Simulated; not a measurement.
# Te4CdAl2, a composed functional: a self-consistent calculation at fixed positions

Program: an electronic-structure code (development build), plane waves with its own PAW datasets. The cell is a slab in vacuum. It was generated, and needn't be a real material.

## Input

Lengths are in Å, energies in eV and positions fractional. Keys for the starting density, mixing and convergence are left out.

```yaml
crystal:
  lattice:
    - [7.432897, 0.0, 0.0]
    - [2.425878, -5.492109, 0.0]
    - [0.0, 0.0, 21.87675072]
  atoms:
    - { symbol: Te, position: [0.947199, 0.296167, 0.4808655] }
    - { symbol: Te, position: [0.513608, 0.972553, 0.53630102] }
    - { symbol: Te, position: [0.126712, 0.681434, 0.61145967] }
    - { symbol: Te, position: [0.31782, 0.573293, 0.42081877] }
    - { symbol: Cd, position: [0.027468, 0.002114, 0.38854033] }
    - { symbol: Al, position: [0.795914, 0.094409, 0.57444338] }
    - { symbol: Al, position: [0.213235, 0.377922, 0.50909117] }
kpoints:
  mp_grid: { grid: [3, 4, 1], shift: [0.5, 0.0, 0.0] }
magnetization:
  spin_polarized: false
scf:
  occupations: { method: fermi_dirac }
  lower_state_search: "off"
hamiltonian:
  pseudopotentials: { kind: paw }
  xc: { exchange: { b88: 0.37, rpw86: 0.63 }, correlation: vwn5 }
efield:
  axis: 3
  dipole_correction: true
  amplitude: -0.068
basis:
  ecutwfc: 420
```

## Result

- Free energy: -37785.7535 eV per cell, -5397.9648 eV per atom (its zero depends on the PAW datasets)
- Energy extrapolated to zero smearing: -37785.7032 eV per cell
- Valence electrons: 90
- k-points at the start of the run: 7
- Spin: not polarised

Electrons near each atom are the smooth valence density's integral over a sphere (radii in Å: Te 1.40, Cd 1.40, Al 1.40). The spheres may overlap, only waves up to 11 Å⁻¹ are summed, and the values aren't ionic charges.

| Atom | Electrons |
|---|---|
| Te 1 | 14.37 |
| Te 2 | 14.14 |
| Te 3 | 14.06 |
| Te 4 | 14.17 |
| Cd 5 | 18.72 |
| Al 6 | 1.78 |
| Al 7 | 2.35 |

Long-wave Fourier components of the smooth valence density, as the integral over the cell of the density times exp(-iG·r), in electrons:

| h k l | d, Å | Re | Im |
|---|---|---|---|
| 0 0 1 | 21.877 | -77.7 | -6.91 |
| 0 0 2 | 10.938 | 46.8 | 11.3 |
| 0 0 3 | 7.292 | -11.7 | -11.4 |
| 1 0 0 | 6.799 | 22.2 | -20.6 |
| 1 0 1 | 6.493 | -18.5 | 9.26 |
| 1 0 -1 | 6.493 | -14.4 | 22.7 |
| 1 0 2 | 5.774 | 6.92 | 7.17 |
| 1 0 -2 | 5.774 | -1.82 | -15.7 |
| 1 1 0 | 5.493 | 19.1 | 5.34 |
| 0 1 0 | 5.492 | 9.18 | 5.43 |
| 0 0 4 | 5.469 | -13.2 | 7.26 |
| 1 1 1 | 5.327 | -20.7 | -17.4 |
| 1 1 -1 | 5.327 | -5.08 | 13.4 |
| 0 1 1 | 5.327 | -14.2 | -6.95 |

This state isn't known to be the ground state.
